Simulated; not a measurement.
# WOCl4, r2SCAN: a self-consistent calculation at fixed positions

Program: an electronic-structure code (development build), plane waves with its own PAW datasets. The cell matches entry 1537407 of the Crystallography Open Database, at 0.995 times its volume per atom.

## Input

Lengths are in Å, energies in eV and positions fractional. Keys for the starting density, mixing and convergence are left out.

```yaml
crystal:
  lattice:
    - [0.0, 0.0, 3.987965]
    - [4.232534, -4.232534, 1.993983]
    - [4.232534, 4.232534, -1.993983]
  atoms:
    - { symbol: W, position: [0.0, 0.0, 0.0] }
    - { symbol: O, position: [0.545, 0.0, 0.0] }
    - { symbol: Cl, position: [0.3373, 0.8085, 0.3253] }
    - { symbol: Cl, position: [0.1458, 0.6747, 0.8085] }
    - { symbol: Cl, position: [0.8205, 0.1915, 0.6747] }
    - { symbol: Cl, position: [0.012, 0.3253, 0.1915] }
kpoints:
  mp_grid: { grid: [5, 3, 3], shift: [0.0, 0.0, 0.0] }
magnetization:
  spin_polarized: false
scf:
  occupations: { method: fermi_dirac }
  lower_state_search: "off"
hamiltonian:
  pseudopotentials: { kind: paw }
  xc: r2scan
basis:
  ecutwfc: 500
```

## Result

- Free energy: -15305.5311 eV per cell, -2550.9218 eV per atom (its zero depends on the PAW datasets)
- Energy extrapolated to zero smearing: -15305.5310 eV per cell
- Valence electrons: 48
- k-points at the start of the run: 23
- Spin: not polarised

Electrons near each atom are the smooth valence density's integral over a sphere (radii in Å: W 1.40, O 0.95, Cl 1.28). The spheres may overlap, only waves up to 11 Å⁻¹ are summed, and the values aren't ionic charges.

| Atom | Electrons |
|---|---|
| W 1 | 12.80 |
| O 2 | 5.73 |
| Cl 3 | 6.25 |
| Cl 4 | 6.25 |
| Cl 5 | 6.25 |
| Cl 6 | 6.25 |

Long-wave Fourier components of the smooth valence density, as its integral over the cell times exp(-iG·r), in electrons:

| h k l | d, Å | Re | Im |
|---|---|---|---|
| 0 0 1 | 5.986 | 15.8 | 0.00 |
| 0 1 0 | 5.986 | 15.8 | 0.00 |
| 0 1 1 | 4.232 | 11.4 | 0.00 |
| 0 1 -1 | 4.232 | 11.4 | 0.00 |
| 1 0 -1 | 3.608 | 10.3 | -2.14 |
| 1 0 0 | 3.608 | 10.3 | -2.14 |
| 1 1 0 | 3.608 | 10.3 | -2.14 |
| 1 1 -1 | 3.608 | 10.3 | -2.14 |
| 0 0 2 | 2.993 | 2.19 | 0.00 |
| 0 2 0 | 2.993 | 2.19 | 0.00 |
| 1 -1 -1 | 2.746 | 1.51 | 1.71 |
| 1 0 1 | 2.746 | 1.51 | 1.71 |
| 1 0 -2 | 2.746 | -6.69 | 6.11 |
| 1 1 1 | 2.746 | -6.69 | 6.11 |

This state isn't known to be the ground state.
